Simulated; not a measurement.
# In2LaAg3, r2SCAN: a self-consistent calculation at fixed positions

Program: an electronic-structure code (development build), plane waves with its own PAW datasets. The cell is a known structure type with other elements put in, then strained and with its atoms displaced. It was generated, and needn't be a real material.

## Input

Lengths are in Å, energies in eV and positions fractional. Keys for the starting density, mixing and convergence are left out.

```yaml
crystal:
  lattice:
    - [3.073863, 5.199845, 0.067409]
    - [-2.833238, 5.06092, 0.143143]
    - [-0.061526, 0.098757, 4.835846]
  atoms:
    - { symbol: In, position: [0.349154, 0.370239, 0.982274] }
    - { symbol: In, position: [0.650242, 0.702522, 0.02031] }
    - { symbol: La, position: [0.008413, 0.019778, 0.056051] }
    - { symbol: Ag, position: [0.462178, 0.552378, 0.444605] }
    - { symbol: Ag, position: [0.503185, 0.06345, 0.508047] }
    - { symbol: Ag, position: [0.025148, 0.513623, 0.484976] }
kpoints:
  mp_grid: { grid: [4, 4, 4], shift: [0.5, 0.0, 0.5] }
magnetization:
  spin_polarized: false
scf:
  occupations: { method: fermi_dirac }
  lower_state_search: "off"
hamiltonian:
  pseudopotentials: { kind: paw }
  xc: r2scan
basis:
  ecutwfc: 500
```

## Result

- Free energy: -40301.0196 eV per cell, -6716.8366 eV per atom (its zero depends on the PAW datasets)
- Energy extrapolated to zero smearing: -40300.9572 eV per cell
- Valence electrons: 94
- k-points at the start of the run: 32
- Spin: not polarised

Electrons near each atom are the smooth valence density's integral over a sphere (radii in Å: In 1.40, La 1.40, Ag 1.40). The spheres may overlap, only waves up to 11 Å⁻¹ are summed, and the values aren't ionic charges.

| Atom | Electrons |
|---|---|
| In 1 | 11.52 |
| In 2 | 11.48 |
| La 3 | 8.10 |
| Ag 4 | 18.16 |
| Ag 5 | 18.09 |
| Ag 6 | 18.05 |

Long-wave Fourier components of the smooth valence density, as its integral over the cell times exp(-iG·r), in electrons:

| h k l | d, Å | Re | Im |
|---|---|---|---|
| 1 0 0 | 5.222 | -21.1 | -6.55 |
| 1 1 0 | 5.123 | -15.7 | 9.73 |
| 0 1 0 | 5.011 | -19.6 | 1.84 |
| 0 0 1 | 4.832 | -20.2 | -8.77 |
| 1 1 1 | 3.591 | 8.67 | -12.6 |
| 0 1 1 | 3.556 | 13.3 | 5.84 |
| 1 0 -1 | 3.551 | 7.54 | 3.76 |
| 1 0 1 | 3.542 | 7.94 | 5.74 |
| 1 1 -1 | 3.444 | 13.3 | -1.73 |
| 0 1 -1 | 3.405 | 6.03 | -3.09 |
| 2 1 0 | 3.019 | 5.49 | -6.48 |
| 1 -1 0 | 2.950 | 4.52 | 6.61 |
| 1 2 0 | 2.897 | 8.53 | 2.58 |
| 2 0 0 | 2.611 | 30.8 | 0.88 |

This state isn't known to be the ground state.
